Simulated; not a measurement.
# O6Yb2SiBi, a composed functional +U: a self-consistent calculation at fixed positions

Program: an electronic-structure code (development build), plane waves with its own PAW datasets. The cell is a known structure type with other elements put in, at an estimated volume. It was generated, and needn't be a real material.

## Input

Lengths are in Å, energies in eV and positions fractional. Keys for the starting density, mixing and convergence are left out.

```yaml
crystal:
  lattice:
    - [5.62615142, 0.0, 0.0]
    - [2.79792606, 4.88110316, 0.0]
    - [2.79792606, 1.62118687, 4.60401398]
  atoms:
    - { symbol: O, position: [0.2319, 0.2984, 0.7271] }
    - { symbol: O, position: [0.7271, 0.2319, 0.2984] }
    - { symbol: O, position: [0.2984, 0.7271, 0.2319] }
    - { symbol: O, position: [0.7681, 0.7016, 0.2729] }
    - { symbol: O, position: [0.2729, 0.7681, 0.7016] }
    - { symbol: O, position: [0.7016, 0.2729, 0.7681] }
    - { symbol: Yb, position: [0.2566, 0.2566, 0.2566], spin: 1.0 }
    - { symbol: Yb, position: [0.7434, 0.7434, 0.7434], spin: 1.0 }
    - { symbol: Si, position: [0.5, 0.5, 0.5] }
    - { symbol: Bi, position: [0.0, 0.0, 0.0] }
kpoints:
  mp_grid: { grid: [4, 4, 4], shift: [0.0, 0.0, 0.0] }
magnetization:
  spin_polarized: true
scf:
  occupations: { method: fermi_dirac, width: 0.1068 }
  lower_state_search: "off"
hamiltonian:
  pseudopotentials: { kind: paw }
  xc:
    exchange: { pbe: { weight: 1.0, kappa: 0.675, mu: 0.2623 } }
    correlation: { lda: 1.0 }
  hubbard:
    projectors: all-electron-ortho-atomic
    sites: [{ species: Yb, l: f, u_eff: 7.02 }]
basis:
  ecutwfc: 420
```

## Result

- Free energy: -44539.9333 eV per cell, -4453.9933 eV per atom (its zero depends on the PAW datasets)
- Energy extrapolated to zero smearing: -44539.8996 eV per cell
- Valence electrons: 103
- k-points at the start of the run: 14
- Spin: collinear, with every site's spin moment under 0.01 μB

Electrons near each atom are the smooth valence density's integral over a sphere (radii in Å: O 0.95, Yb 1.40, Si 1.40, Bi 1.40). The spheres may overlap, only waves up to 11 Å⁻¹ are summed, and the values aren't ionic charges.

| Atom | Electrons |
|---|---|
| O 1 | 5.78 |
| O 2 | 5.78 |
| O 3 | 5.78 |
| O 4 | 5.78 |
| O 5 | 5.78 |
| O 6 | 5.78 |
| Yb 7 | 22.05 |
| Yb 8 | 22.05 |
| Si 9 | 4.88 |
| Bi 10 | 13.15 |

Long-wave Fourier components of the smooth valence density, as its integral over the cell times exp(-iG·r), in electrons:

| h k l | d, Å | Re | Im |
|---|---|---|---|
| 0 0 1 | 4.604 | 3.55 | 0.00 |
| 0 1 0 | 4.604 | 3.55 | 0.00 |
| 1 0 0 | 4.604 | 3.55 | 0.00 |
| 1 1 1 | 4.588 | 12.2 | 0.00 |
| 0 1 1 | 3.984 | -16.1 | 0.00 |
| 1 0 1 | 3.984 | -16.1 | 0.00 |
| 1 1 0 | 3.984 | -16.1 | 0.00 |
| 0 1 -1 | 2.821 | 31.4 | 0.00 |
| 1 0 -1 | 2.821 | 31.4 | 0.00 |
| 1 -1 0 | 2.821 | 31.4 | 0.00 |
| 1 1 2 | 2.813 | 31.3 | 0.00 |
| 1 2 1 | 2.813 | 31.3 | 0.00 |
| 2 1 1 | 2.813 | 31.3 | 0.00 |
| 1 1 -1 | 2.405 | 5.03 | 0.00 |

This state isn't known to be the ground state.
